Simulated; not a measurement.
# YRh3B, r2SCAN: a self-consistent calculation at fixed positions

Program: an electronic-structure code (development build), plane waves with its own PAW datasets. The cell is disordered. It was generated, and needn't be a real material.

## Input

Lengths are in Å, energies in eV and positions fractional. Keys for the starting density, mixing and convergence are left out.

```yaml
crystal:
  lattice:
    - [3.898111, 0.148641, -0.160431]
    - [-0.302404, 4.572855, -0.103467]
    - [-0.041462, -0.201752, 4.641837]
  atoms:
    - { symbol: "Y", position: [0.459137, 0.443808, 0.21558] }
    - { symbol: Rh, position: [0.355241, 0.871521, 0.802625] }
    - { symbol: Rh, position: [0.848545, 0.164789, 0.644736] }
    - { symbol: Rh, position: [0.878577, 0.955148, 0.145109] }
    - { symbol: B, position: [0.959531, 0.558073, 0.895394] }
kpoints:
  mp_grid: { grid: [5, 4, 4], shift: [0.5, 0.0, 0.5] }
magnetization:
  spin_polarized: false
scf:
  occupations: { method: gaussian, width: 0.1172 }
  lower_state_search: "off"
hamiltonian:
  pseudopotentials: { kind: paw }
  xc: r2scan
basis:
  ecutwfc: 500
```

## Result

- Free energy: -23262.2148 eV per cell, -4652.4430 eV per atom (its zero depends on the PAW datasets)
- Energy extrapolated to zero smearing: -23262.1954 eV per cell
- Valence electrons: 65
- k-points at the start of the run: 40
- Spin: not polarised

Electrons near each atom are the smooth valence density's integral over a sphere (radii in Å: Y 1.40, Rh 1.40, B 1.15). The spheres may overlap, only waves up to 11 Å⁻¹ are summed, and the values aren't ionic charges.

| Atom | Electrons |
|---|---|
| Y 1 | 8.96 |
| Rh 2 | 16.51 |
| Rh 3 | 16.55 |
| Rh 4 | 16.60 |
| B 5 | 2.86 |

Long-wave Fourier components of the smooth valence density, as its integral over the cell times exp(-iG·r), in electrons:

| h k l | d, Å | Re | Im |
|---|---|---|---|
| 0 0 1 | 4.630 | 7.88 | 6.92 |
| 0 1 0 | 4.572 | 20.6 | 0.08 |
| 1 0 0 | 3.897 | 4.07 | 7.92 |
| 0 1 -1 | 3.368 | 3.23 | 3.04 |
| 0 1 1 | 3.150 | 3.62 | 17.9 |
| 1 0 -1 | 3.063 | -6.93 | -2.01 |
| 1 -1 0 | 3.011 | -1.51 | 12.4 |
| 1 1 0 | 2.922 | 20.1 | 0.82 |
| 1 0 1 | 2.906 | 4.14 | -5.22 |
| 1 1 -1 | 2.569 | -20.3 | 2.11 |
| 1 -1 1 | 2.527 | 2.10 | -25.6 |
| 1 -1 -1 | 2.521 | 6.97 | 19.0 |
| 1 1 1 | 2.384 | 14.3 | 3.71 |
| 0 0 2 | 2.315 | -13.6 | -11.7 |

This state isn't known to be the ground state.
